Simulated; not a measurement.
# Cs, r2SCAN: a self-consistent calculation at fixed positions

Program: an electronic-structure code (development build), plane waves with its own PAW datasets. The cell is a known structure type with other elements put in, at an estimated volume. It was generated, and needn't be a real material.

## Input

Lengths are in Å, energies in eV and positions fractional. Keys for the starting density, mixing and convergence are left out.

```yaml
crystal:
  lattice:
    - [-2.434336, 2.434336, 2.00825]
    - [2.434336, -2.434336, 2.00825]
    - [2.434336, 2.434336, -2.00825]
  atoms:
    - { symbol: Cs, position: [0.0, 0.0, 0.0] }
kpoints:
  mp_grid: { grid: [6, 6, 5], shift: [0.0, 0.0, 0.0] }
magnetization:
  spin_polarized: false
scf:
  occupations: { method: fermi_dirac }
  lower_state_search: "off"
hamiltonian:
  pseudopotentials: { kind: paw }
  xc: r2scan
basis:
  ecutwfc: 500
```

## Result

- Free energy: -5685.1883 eV per cell, -5685.1883 eV per atom (its zero depends on the PAW datasets)
- Energy extrapolated to zero smearing: -5685.1602 eV per cell
- Valence electrons: 9
- k-points at the start of the run: 55
- Spin: not polarised

Electrons near each atom are the smooth valence density's integral over a sphere (radii in Å: Cs 1.40). The spheres may overlap, only waves up to 11 Å⁻¹ are summed, and the values aren't ionic charges.

| Atom | Electrons |
|---|---|
| Cs 1 | 6.71 |

Long-wave Fourier components of the smooth valence density, as its integral over the cell times exp(-iG·r), in electrons:

| h k l | d, Å | Re | Im |
|---|---|---|---|
| 0 0 1 | 3.443 | 3.66 | 0.00 |
| 1 -1 0 | 3.443 | 3.67 | 0.00 |
| 0 1 0 | 3.098 | 3.16 | 0.00 |
| 0 1 -1 | 3.098 | 3.15 | 0.00 |
| 1 0 0 | 3.098 | 3.16 | 0.00 |
| 1 0 -1 | 3.098 | 3.15 | 0.00 |
| 1 -1 1 | 2.434 | 1.74 | 0.00 |
| 1 -1 -1 | 2.434 | 1.74 | 0.00 |
| 1 1 -1 | 2.008 | 0.60 | 0.00 |
| 0 1 1 | 1.914 | 0.40 | 0.00 |
| 0 1 -2 | 1.914 | 0.40 | 0.00 |
| 1 0 1 | 1.914 | 0.40 | 0.00 |
| 1 0 -2 | 1.914 | 0.40 | 0.00 |
| 1 -2 0 | 1.914 | 0.40 | 0.00 |

This state isn't known to be the ground state.
